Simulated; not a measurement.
# P2Li2S8Zn2, LDA: a self-consistent calculation at fixed positions

Program: an electronic-structure code (development build), plane waves with its own PAW datasets. The cell is a slab in vacuum. It was generated, and needn't be a real material.

## Input

Lengths are in Å, energies in eV and positions fractional. Keys for the starting density, mixing and convergence are left out.

```yaml
crystal:
  lattice:
    - [5.789087, 0.0, 0.0]
    - [2.618526, -4.941766, 0.0]
    - [0.0, 0.0, 21.97600818]
  atoms:
    - { symbol: P, position: [0.034587, 0.106257, 0.39601229] }
    - { symbol: P, position: [0.601386, 0.809106, 0.60675833] }
    - { symbol: Li, position: [0.390014, 0.41736, 0.33739055] }
    - { symbol: Li, position: [0.950282, 0.138507, 0.55364553] }
    - { symbol: S, position: [0.067807, 0.875003, 0.32514478] }
    - { symbol: S, position: [0.658058, 0.561762, 0.5318701] }
    - { symbol: S, position: [0.990946, 0.900761, 0.46447443] }
    - { symbol: S, position: [0.575382, 0.600009, 0.67485523] }
    - { symbol: S, position: [0.331759, 0.170145, 0.41743155] }
    - { symbol: S, position: [0.917777, 0.877779, 0.63353216] }
    - { symbol: S, position: [0.741413, 0.46234, 0.3748271] }
    - { symbol: S, position: [0.319608, 0.17789, 0.58604735] }
    - { symbol: Zn, position: [0.66317, 0.806358, 0.44307333] }
    - { symbol: Zn, position: [0.232394, 0.487852, 0.65984994] }
kpoints:
  mp_grid: { grid: [4, 4, 1], shift: [0.0, 0.0, 0.0] }
magnetization:
  spin_polarized: false
scf:
  occupations: { method: fermi_dirac }
hamiltonian:
  pseudopotentials: { kind: paw }
  xc: lda
basis:
  ecutwfc: 420
```

## Result

- Free energy: -15310.6832 eV per cell, -1093.6202 eV per atom (its zero depends on the PAW datasets)
- Energy extrapolated to zero smearing: -15310.6788 eV per cell
- Valence electrons: 88
- k-points at the start of the run: 10
- Spin: not polarised

Electrons near each atom are the smooth valence density's integral over a sphere (radii in Å: P 1.39, Li 1.40, S 1.32, Zn 1.40). The spheres may overlap, only waves up to 11 Å⁻¹ are summed, and the values aren't ionic charges.

| Atom | Electrons |
|---|---|
| P 1 | 6.06 |
| P 2 | 5.70 |
| Li 3 | 2.84 |
| Li 4 | 3.22 |
| S 5 | 5.50 |
| S 6 | 5.44 |
| S 7 | 5.61 |
| S 8 | 5.54 |
| S 9 | 5.68 |
| S 10 | 5.47 |
| S 11 | 5.58 |
| S 12 | 5.53 |
| Zn 13 | 11.75 |
| Zn 14 | 11.44 |

Long-wave Fourier components of the smooth valence density, as its integral over the cell times exp(-iG·r), in electrons:

| h k l | d, Å | Re | Im |
|---|---|---|---|
| 0 0 1 | 21.976 | -64.8 | 4.51 |
| 0 0 2 | 10.988 | 15.6 | -1.94 |
| 0 0 3 | 7.325 | 20.3 | -7.33 |
| 0 0 4 | 5.494 | -23.3 | 15.8 |
| 1 0 0 | 5.115 | -1.32 | 2.18 |
| 1 0 1 | 4.982 | 7.68 | -9.50 |
| 1 0 -1 | 4.982 | -4.18 | -1.27 |
| 0 1 0 | 4.942 | -1.21 | 11.3 |
| 1 1 0 | 4.872 | -5.47 | 0.63 |
| 0 1 1 | 4.821 | -4.56 | -19.0 |
| 0 1 -1 | 4.821 | -1.42 | 2.25 |
| 1 1 1 | 4.757 | 0.40 | -1.03 |
| 1 1 -1 | 4.757 | 14.3 | 6.04 |
| 1 0 2 | 4.637 | -10.9 | 14.3 |

This state isn't known to be the ground state.
